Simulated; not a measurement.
# K6Os3Cl18, PBE +U: a self-consistent calculation at fixed positions

Program: an electronic-structure code (development build), plane waves with its own PAW datasets. The cell is a slab in vacuum. It was generated, and needn't be a real material.

## Input

Lengths are in Å, energies in eV and positions fractional. Keys for the starting density, mixing and convergence are left out.

```yaml
crystal:
  lattice:
    - [6.905215, 0.0, 0.0]
    - [3.465629, 5.645689, 0.0]
    - [0.0, 0.0, 27.774031]
  atoms:
    - { symbol: K, position: [0.609716, 0.576444, 0.078094] }
    - { symbol: K, position: [0.222357, 0.253366, 0.288261] }
    - { symbol: K, position: [0.945477, 0.891263, 0.502387] }
    - { symbol: K, position: [0.949, 0.9141, 0.179903] }
    - { symbol: K, position: [0.598959, 0.617996, 0.387494] }
    - { symbol: K, position: [0.273358, 0.244593, 0.596562] }
    - { symbol: Os, position: [0.984722, 0.954578, 0.02296] }
    - { symbol: Os, position: [0.602875, 0.634408, 0.241221] }
    - { symbol: Os, position: [0.290491, 0.219313, 0.440689] }
    - { symbol: Cl, position: [0.452929, 0.96225, 0.178407] }
    - { symbol: Cl, position: [0.116995, 0.560594, 0.378575] }
    - { symbol: Cl, position: [0.692762, 0.223883, 0.600158] }
    - { symbol: Cl, position: [0.607797, 0.148123, 0.062187] }
    - { symbol: Cl, position: [0.281999, 0.764148, 0.287332] }
    - { symbol: Cl, position: [0.888453, 0.419823, 0.480932] }
    - { symbol: Cl, position: [0.15162, 0.629481, 0.081783] }
    - { symbol: Cl, position: [0.737733, 0.306509, 0.281002] }
    - { symbol: Cl, position: [0.408919, 0.926285, 0.493212] }
    - { symbol: Cl, position: [0.956857, 0.462647, 0.188622] }
    - { symbol: Cl, position: [0.602045, 0.048603, 0.390743] }
    - { symbol: Cl, position: [0.264435, 0.745822, 0.600732] }
    - { symbol: Cl, position: [0.068599, 0.117414, 0.084236] }
    - { symbol: Cl, position: [0.759248, 0.713416, 0.293668] }
    - { symbol: Cl, position: [0.40452, 0.453095, 0.484019] }
    - { symbol: Cl, position: [0.461089, 0.400274, 0.191721] }
    - { symbol: Cl, position: [0.129678, 0.012234, 0.391402] }
    - { symbol: Cl, position: [0.76397, 0.758934, 0.599032] }
kpoints:
  mp_grid: { grid: [3, 3, 1], shift: [0.5, 0.5, 0.0] }
magnetization:
  spin_polarized: false
scf:
  occupations: { method: fermi_dirac }
  lower_state_search: "off"
hamiltonian:
  pseudopotentials: { kind: paw }
  xc: pbe
  hubbard:
    projectors: all-electron-ortho-atomic
    sites: [{ species: Os, l: d, u_eff: 1.25 }]
basis:
  ecutwfc: 420
```

## Result

- Free energy: -62826.9059 eV per cell, -2326.9224 eV per atom (its zero depends on the PAW datasets)
- Energy extrapolated to zero smearing: -62826.5197 eV per cell
- Valence electrons: 228
- k-points at the start of the run: 5
- Spin: not polarised

Electrons near each atom are the smooth valence density's integral over a sphere (radii in Å: K 1.40, Os 1.40, Cl 1.28). The spheres may overlap, only waves up to 11 Å⁻¹ are summed, and the values aren't ionic charges.

| Atom | Electrons |
|---|---|
| K 1 | 7.83 |
| K 2 | 7.83 |
| K 3 | 7.81 |
| K 4 | 7.82 |
| K 5 | 7.86 |
| K 6 | 7.82 |
| Os 7 | 14.57 |
| Os 8 | 15.14 |
| Os 9 | 14.66 |
| Cl 10 | 6.16 |
| Cl 11 | 6.17 |
| Cl 12 | 6.00 |
| Cl 13 | 6.16 |
| Cl 14 | 6.28 |
| Cl 15 | 6.15 |
| Cl 16 | 6.17 |
| Cl 17 | 6.40 |
| Cl 18 | 6.28 |
| Cl 19 | 6.20 |
| Cl 20 | 6.26 |
| Cl 21 | 6.03 |
| Cl 22 | 6.29 |
| Cl 23 | 6.54 |
| Cl 24 | 6.20 |
| Cl 25 | 6.18 |
| Cl 26 | 6.17 |
| Cl 27 | 6.01 |

Eigenvalues of the Hubbard occupation matrices (for one spin):

- Os 7 5d: 0.28 0.33 0.96 0.97 0.97
- Os 8 5d: 0.46 0.48 0.68 0.79 0.89
- Os 9 5d: 0.45 0.46 0.73 0.77 0.85

Long-wave Fourier components of the smooth valence density, as the integral over the cell of the density times exp(-iG·r), in electrons:

| h k l | d, Å | Re | Im |
|---|---|---|---|
| 0 0 1 | 27.774 | -43.4 | -97.5 |
| 0 0 2 | 13.887 | 24.1 | -23.2 |
| 0 0 3 | 9.258 | -4.52 | -3.83 |
| 0 0 4 | 6.944 | 9.87 | -12.3 |
| 1 1 0 | 5.897 | 2.87 | -6.32 |
| 1 0 0 | 5.885 | -4.63 | -5.56 |
| 1 1 1 | 5.768 | 12.1 | 5.55 |
| 1 1 -1 | 5.768 | 48.9 | 2.43 |
| 1 0 1 | 5.757 | 20.7 | 26.0 |
| 1 0 -1 | 5.757 | 14.1 | 8.95 |
| 0 1 0 | 5.646 | 4.40 | 4.85 |
| 0 0 5 | 5.555 | 22.8 | -44.2 |
| 0 1 1 | 5.532 | 15.1 | 21.5 |
| 0 1 -1 | 5.532 | -0.32 | -0.86 |

This state isn't known to be the ground state.
